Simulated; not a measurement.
# Pt4Y2, BLYP: a self-consistent calculation at fixed positions

Program: an electronic-structure code (development build), plane waves with its own PAW datasets. The cell matches entry 2310882 of the Crystallography Open Database, at 0.968 times its volume per atom.

## Input

Lengths are in Å, energies in eV and positions fractional. Keys for the starting density, mixing and convergence are left out.

```yaml
crystal:
  lattice:
    - [0.0, 3.75439176, 3.75439176]
    - [3.75439176, 0.0, 3.75439176]
    - [3.75439176, 3.75439176, 0.0]
  atoms:
    - { symbol: Pt, position: [0.625, 0.625, 0.625] }
    - { symbol: Pt, position: [0.125, 0.625, 0.625] }
    - { symbol: Pt, position: [0.625, 0.625, 0.125] }
    - { symbol: Pt, position: [0.625, 0.125, 0.625] }
    - { symbol: "Y", position: [0.0, 0.0, 0.0] }
    - { symbol: "Y", position: [0.25, 0.25, 0.25] }
kpoints:
  mp_grid: { grid: [4, 4, 4], shift: [0.0, 0.0, 0.0] }
magnetization:
  spin_polarized: false
scf:
  occupations: { method: fermi_dirac }
  lower_state_search: "off"
hamiltonian:
  pseudopotentials: { kind: paw }
  xc: blyp
basis:
  ecutwfc: 420
```

## Result

- Free energy: -57924.6969 eV per cell, -9654.1161 eV per atom (its zero depends on the PAW datasets)
- Energy extrapolated to zero smearing: -57924.6449 eV per cell
- Valence electrons: 94
- k-points at the start of the run: 8
- Spin: not polarised

Electrons near each atom are the smooth valence density's integral over a sphere (radii in Å: Pt 1.40, Y 1.40). The spheres may overlap, only waves up to 11 Å⁻¹ are summed, and the values aren't ionic charges.

| Atom | Electrons |
|---|---|
| Pt 1 | 17.29 |
| Pt 2 | 17.29 |
| Pt 3 | 17.29 |
| Pt 4 | 17.29 |
| Y 5 | 8.98 |
| Y 6 | 8.98 |

Long-wave Fourier components of the smooth valence density, as its integral over the cell times exp(-iG·r), in electrons:

| h k l | d, Å | Re | Im |
|---|---|---|---|
| 0 0 1 | 4.335 | -12.5 | 12.5 |
| 0 1 0 | 4.335 | -12.5 | 12.5 |
| 1 0 0 | 4.335 | -12.5 | 12.5 |
| 1 1 1 | 4.335 | -12.5 | -12.5 |
| 0 1 -1 | 2.655 | 8.87 | 0.00 |
| 1 0 -1 | 2.655 | 8.87 | 0.00 |
| 1 1 2 | 2.655 | 8.87 | 0.00 |
| 1 2 1 | 2.655 | 8.87 | 0.00 |
| 1 -1 0 | 2.655 | 8.87 | 0.00 |
| 2 1 1 | 2.655 | 8.87 | 0.00 |
| 1 1 -1 | 2.264 | 14.6 | -14.6 |
| 1 2 0 | 2.264 | 14.6 | 14.6 |
| 2 1 0 | 2.264 | 14.6 | 14.6 |
| 2 2 1 | 2.264 | 14.6 | -14.6 |

This state isn't known to be the ground state.
